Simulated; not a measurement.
# HoS2Tl, PBE: a self-consistent calculation at fixed positions

Program: an electronic-structure code (development build), plane waves with its own PAW datasets. The cell is a known structure type with other elements put in, then strained and with its atoms displaced. It was generated, and needn't be a real material.

## Input

Lengths are in Å, energies in eV and positions fractional. Keys for the starting density, mixing and convergence are left out.

```yaml
crystal:
  lattice:
    - [1.942806, 3.309359, -0.02092]
    - [-1.948244, 3.312499, -0.037931]
    - [0.0339, -2.271376, 7.38712]
  atoms:
    - { symbol: Ho, position: [0.512656, 0.493568, 0.517746] }
    - { symbol: S, position: [0.214712, 0.24543, 0.684367] }
    - { symbol: S, position: [0.819586, 0.756768, 0.311614] }
    - { symbol: Tl, position: [0.997157, 0.035559, 0.999626] }
kpoints:
  mp_grid: { grid: [5, 5, 3], shift: [0.0, 0.5, 0.5] }
magnetization:
  spin_polarized: false
scf:
  occupations: { method: fermi_dirac }
  lower_state_search: "off"
hamiltonian:
  pseudopotentials: { kind: paw }
  xc: pbe
basis:
  ecutwfc: 420
```

## Result

- Free energy: -24570.0833 eV per cell, -6142.5208 eV per atom (its zero depends on the PAW datasets)
- Energy extrapolated to zero smearing: -24569.7749 eV per cell
- Valence electrons: 46
- k-points at the start of the run: 38
- Spin: not polarised

Electrons near each atom are the smooth valence density's integral over a sphere (radii in Å: Ho 1.40, S 1.32, Tl 1.40). The spheres may overlap, only waves up to 11 Å⁻¹ are summed, and the values aren't ionic charges.

| Atom | Electrons |
|---|---|
| Ho 1 | 19.16 |
| S 2 | 5.50 |
| S 3 | 5.35 |
| Tl 4 | 11.16 |

Long-wave Fourier components of the smooth valence density, as its integral over the cell times exp(-iG·r), in electrons:

| h k l | d, Å | Re | Im |
|---|---|---|---|
| 0 0 1 | 7.366 | -11.7 | 2.08 |
| 0 0 2 | 3.683 | 18.3 | -3.48 |
| 1 0 0 | 3.314 | -4.70 | 1.04 |
| 0 1 0 | 3.311 | -6.74 | -2.29 |
| 1 1 -1 | 3.283 | -6.67 | -2.61 |
| 0 1 -1 | 3.227 | 15.7 | 0.61 |
| 1 0 -1 | 3.209 | 15.7 | 1.28 |
| 1 1 0 | 3.156 | 15.8 | -1.40 |
| 1 0 1 | 2.864 | 23.1 | -2.68 |
| 1 1 -2 | 2.862 | 23.7 | 0.39 |
| 0 1 1 | 2.848 | 23.8 | -2.32 |
| 0 1 -2 | 2.695 | -3.13 | -4.75 |
| 1 0 -2 | 2.673 | -4.34 | -1.97 |
| 1 1 1 | 2.628 | -3.51 | 0.35 |

This state isn't known to be the ground state.
